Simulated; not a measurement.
# Ti2S2, PBE0: a self-consistent calculation at fixed positions

Program: an electronic-structure code (development build), plane waves with its own PAW datasets. The cell is strained, with displaced atoms. It was generated, and needn't be a real material.

## Input

Lengths are in Å, energies in eV and positions fractional. Keys for the starting density, mixing and convergence are left out.

```yaml
crystal:
  lattice:
    - [3.200167, 0.005484, 0.024997]
    - [-1.595334, 2.733544, 0.016517]
    - [0.048935, 0.065587, 6.194496]
  atoms:
    - { symbol: Ti, position: [0.373318, 0.797336, 0.25294] }
    - { symbol: Ti, position: [0.673474, 0.27909, 0.774001] }
    - { symbol: S, position: [0.054942, 0.98892, 0.0029] }
    - { symbol: S, position: [0.037879, 0.041587, 0.499965] }
kpoints:
  mp_grid: { grid: [4, 4, 2], shift: [0, 0, 0] }
magnetization:
  spin_polarized: false
scf:
  occupations: { method: gaussian, width: 0.0162 }
hamiltonian:
  pseudopotentials: { kind: paw }
  xc: pbe0
basis:
  ecutwfc: 420
```

## Result

The hybrid ran on the mesh above. Its free energy and density were then corrected to a 6×7×3 mesh, by adding the change that a PBE run showed between the two meshes.

- Free energy: -6807.8050 eV per cell, -1701.9513 eV per atom (its zero depends on the PAW datasets)
- Valence electrons: 36
- k-points at the start of the run: 20
- Spin: not polarised

Electrons near each atom are the smooth valence density's integral over a sphere (radii in Å: Ti 1.40, S 1.32). The spheres may overlap, only waves up to 11 Å⁻¹ are summed, and the values aren't ionic charges.

| Atom | Electrons |
|---|---|
| Ti 1 | 11.53 |
| Ti 2 | 11.39 |
| S 3 | 6.04 |
| S 4 | 5.80 |

Long-wave Fourier components of the smooth valence density, as its integral over the cell times exp(-iG·r), in electrons:

| h k l | d, Å | Re | Im |
|---|---|---|---|
| 0 0 1 | 6.193 | 1.37 | -0.21 |
| 0 0 2 | 3.096 | -9.13 | 2.49 |
| 1 0 0 | 2.766 | -3.57 | -0.20 |
| 1 -1 0 | 2.758 | -7.05 | -2.01 |
| 0 1 0 | 2.736 | 5.13 | -0.57 |
| 1 0 1 | 2.549 | -10.4 | 2.20 |
| 1 -1 1 | 2.522 | 5.68 | -0.82 |
| 0 1 1 | 2.522 | 11.9 | -3.43 |
| 1 -1 -1 | 2.517 | -7.29 | -2.15 |
| 1 0 -1 | 2.503 | 9.36 | -0.73 |
| 0 1 -1 | 2.483 | -11.9 | 2.51 |
| 1 0 2 | 2.088 | 6.50 | -2.13 |
| 0 1 2 | 2.072 | 2.68 | -0.59 |
| 0 0 3 | 2.064 | -1.95 | 0.45 |

This state isn't known to be the ground state.
